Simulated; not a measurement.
# YIrF3, PBE0: a self-consistent calculation at fixed positions

Program: an electronic-structure code (development build), plane waves with its own PAW datasets. The cell is a known structure type with other elements put in, at an estimated volume. It was generated, and needn't be a real material.

## Input

Lengths are in Å, energies in eV and positions fractional. Keys for the starting density, mixing and convergence are left out.

```yaml
crystal:
  lattice:
    - [3.824742, 0.0, 0.0]
    - [0.0, 3.824742, 0.0]
    - [0.0, 0.0, 3.824742]
  atoms:
    - { symbol: "Y", position: [0.5, 0.5, 0.5] }
    - { symbol: Ir, position: [0.0, 0.0, 0.0], spin: 1.0 }
    - { symbol: F, position: [0.5, 0.0, 0.0] }
    - { symbol: F, position: [0.0, 0.5, 0.0] }
    - { symbol: F, position: [0.0, 0.0, 0.5] }
kpoints:
  mp_grid: { grid: [5, 5, 5], shift: [0, 0, 0] }
magnetization:
  spin_polarized: true
scf:
  occupations: { method: fermi_dirac, width: 0.0614 }
hamiltonian:
  pseudopotentials: { kind: paw }
  xc: pbe0
basis:
  ecutwfc: 420
```

## Result

- Free energy: -18201.2401 eV per cell, -3640.2480 eV per atom (its zero depends on the PAW datasets)
- Energy extrapolated to zero smearing: -18201.2380 eV per cell
- Valence electrons: 49
- k-points at the start of the run: 10
- Spin: collinear
- Total spin moment of the cell: about 2.6 μB

Electrons near each atom are the smooth valence density's integral over a sphere (radii in Å: Y 1.40, Ir 1.40, F 0.96). The spheres may overlap, only waves up to 11 Å⁻¹ are summed, and the values aren't ionic charges. The spin moments are the program's own, from other spheres that don't overlap.

| Atom | Electrons | Spin moment, μB |
|---|---|---|
| Y 1 | 8.97 | 0.65 |
| Ir 2 | 17.36 | 0.62 |
| F 3 | 6.96 | 0.09 |
| F 4 | 6.96 | 0.09 |
| F 5 | 6.96 | 0.09 |

Long-wave Fourier components of the smooth valence density, as its integral over the cell times exp(-iG·r), in electrons:

| h k l | d, Å | Re | Im |
|---|---|---|---|
| 0 0 1 | 3.825 | 11.3 | 0.00 |
| 0 1 0 | 3.825 | 11.3 | 0.00 |
| 1 0 0 | 3.825 | 11.3 | 0.00 |
| 0 1 1 | 2.704 | 8.54 | 0.00 |
| 0 1 -1 | 2.704 | 8.54 | 0.00 |
| 1 0 1 | 2.704 | 8.54 | 0.00 |
| 1 0 -1 | 2.704 | 8.54 | 0.00 |
| 1 1 0 | 2.704 | 8.54 | 0.00 |
| 1 -1 0 | 2.704 | 8.54 | 0.00 |
| 1 1 1 | 2.208 | -9.60 | 0.00 |
| 1 1 -1 | 2.208 | -9.60 | 0.00 |
| 1 -1 1 | 2.208 | -9.60 | 0.00 |
| 1 -1 -1 | 2.208 | -9.60 | 0.00 |
| 0 0 2 | 1.912 | 19.4 | 0.00 |

A later search on this cell and these settings reached a state 10 meV per atom lower, so the state above isn't the ground state.
